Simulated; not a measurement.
# HoAu, PBE: a self-consistent calculation at fixed positions

Program: an electronic-structure code (development build), plane waves with its own PAW datasets. The cell is a known structure type with other elements put in, at an estimated volume. It was generated, and needn't be a real material.

## Input

Lengths are in Å, energies in eV and positions fractional. Keys for the starting density, mixing and convergence are left out.

```yaml
crystal:
  lattice:
    - [3.530154, 0.0, 0.0]
    - [0.0, 3.530154, 0.0]
    - [0.0, 0.0, 3.530154]
  atoms:
    - { symbol: Ho, position: [0.5, 0.5, 0.5] }
    - { symbol: Au, position: [0.0, 0.0, 0.0] }
kpoints:
  mp_grid: { grid: [5, 5, 5], shift: [0.0, 0.0, 0.0] }
magnetization:
  spin_polarized: false
scf:
  occupations: { method: fermi_dirac, width: 0.0333 }
  lower_state_search: "off"
hamiltonian:
  pseudopotentials: { kind: paw }
  xc: pbe
basis:
  ecutwfc: 420
```

## Result

- Free energy: -24467.6148 eV per cell, -12233.8074 eV per atom (its zero depends on the PAW datasets)
- Energy extrapolated to zero smearing: -24467.5342 eV per cell
- Valence electrons: 40
- k-points at the start of the run: 10
- Spin: not polarised

Electrons near each atom are the smooth valence density's integral over a sphere (radii in Å: Ho 1.40, Au 1.40). The spheres may overlap, only waves up to 11 Å⁻¹ are summed, and the values aren't ionic charges.

| Atom | Electrons |
|---|---|
| Ho 1 | 19.03 |
| Au 2 | 17.94 |

Long-wave Fourier components of the smooth valence density, as its integral over the cell times exp(-iG·r), in electrons:

| h k l | d, Å | Re | Im |
|---|---|---|---|
| 0 0 1 | 3.530 | -1.69 | 0.00 |
| 0 1 0 | 3.530 | -1.69 | 0.00 |
| 1 0 0 | 3.530 | -1.69 | 0.00 |
| 0 1 1 | 2.496 | 21.5 | 0.00 |
| 0 1 -1 | 2.496 | 21.5 | 0.00 |
| 1 0 1 | 2.496 | 21.5 | 0.00 |
| 1 0 -1 | 2.496 | 21.5 | 0.00 |
| 1 1 0 | 2.496 | 21.5 | 0.00 |
| 1 -1 0 | 2.496 | 21.5 | 0.00 |
| 1 1 1 | 2.038 | -2.50 | 0.00 |
| 1 1 -1 | 2.038 | -2.50 | 0.00 |
| 1 -1 1 | 2.038 | -2.50 | 0.00 |
| 1 -1 -1 | 2.038 | -2.50 | 0.00 |
| 0 0 2 | 1.765 | 13.5 | 0.00 |

This state isn't known to be the ground state.
